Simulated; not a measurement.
# CaSnB2O6, PBE: a self-consistent calculation at fixed positions

Program: an electronic-structure code (development build), plane waves with its own PAW datasets. The cell is disordered. It was generated, and needn't be a real material.

## Input

Lengths are in Å, energies in eV and positions fractional. Keys for the starting density, mixing and convergence are left out.

```yaml
crystal:
  lattice:
    - [5.283544, -0.541008, -0.549386]
    - [0.140603, 4.881768, -0.064907]
    - [-0.447519, -0.343181, 4.905394]
  atoms:
    - { symbol: Ca, position: [0.644862, 0.600003, 0.279196] }
    - { symbol: Sn, position: [0.034762, 0.740029, 0.865892] }
    - { symbol: B, position: [0.450521, 0.106265, 0.831385] }
    - { symbol: B, position: [0.214392, 0.206103, 0.132735] }
    - { symbol: O, position: [0.757536, 0.314106, 0.725911] }
    - { symbol: O, position: [0.312951, 0.947521, 0.43132] }
    - { symbol: O, position: [0.789124, 0.084388, 0.098994] }
    - { symbol: O, position: [0.085953, 0.201352, 0.686509] }
    - { symbol: O, position: [0.130271, 0.475178, 0.432912] }
    - { symbol: O, position: [0.397822, 0.510062, 0.748476] }
kpoints:
  mp_grid: { grid: [4, 4, 4], shift: [0.0, 0.5, 0.5] }
magnetization:
  spin_polarized: false
scf:
  occupations: { method: fermi_dirac }
  lower_state_search: "off"
hamiltonian:
  pseudopotentials: { kind: paw }
  xc: pbe
basis:
  ecutwfc: 420
```

## Result

- Free energy: -11539.0512 eV per cell, -1153.9051 eV per atom (its zero depends on the PAW datasets)
- Energy extrapolated to zero smearing: -11538.9543 eV per cell
- Valence electrons: 66
- k-points at the start of the run: 32
- Spin: not polarised

Electrons near each atom are the smooth valence density's integral over a sphere (radii in Å: Ca 1.40, Sn 1.40, B 1.15, O 0.95). The spheres may overlap, only waves up to 11 Å⁻¹ are summed, and the values aren't ionic charges.

| Atom | Electrons |
|---|---|
| Ca 1 | 8.32 |
| Sn 2 | 12.01 |
| B 3 | 2.14 |
| B 4 | 2.15 |
| O 5 | 5.36 |
| O 6 | 5.39 |
| O 7 | 5.41 |
| O 8 | 5.34 |
| O 9 | 5.35 |
| O 10 | 5.39 |

Long-wave Fourier components of the smooth valence density, as the integral over the cell of the density times exp(-iG·r), in electrons:

| h k l | d, Å | Re | Im |
|---|---|---|---|
| 1 0 0 | 5.227 | 8.02 | -3.28 |
| 0 1 0 | 4.847 | -5.89 | 0.55 |
| 0 0 1 | 4.828 | -0.05 | 8.78 |
| 1 0 -1 | 3.944 | -1.32 | -0.37 |
| 1 -1 0 | 3.723 | -0.36 | -2.53 |
| 0 1 -1 | 3.607 | 1.06 | 6.20 |
| 1 1 0 | 3.406 | 5.58 | -0.02 |
| 0 1 1 | 3.261 | 8.01 | 0.94 |
| 1 0 1 | 3.249 | 9.27 | 15.1 |
| 1 1 -1 | 3.082 | 13.0 | 5.37 |
| 1 -1 -1 | 3.037 | -2.37 | -0.11 |
| 1 -1 1 | 2.867 | 4.76 | -5.76 |
| 2 0 0 | 2.613 | -2.37 | -6.04 |
| 1 1 1 | 2.557 | -1.70 | 16.9 |

This state isn't known to be the ground state.
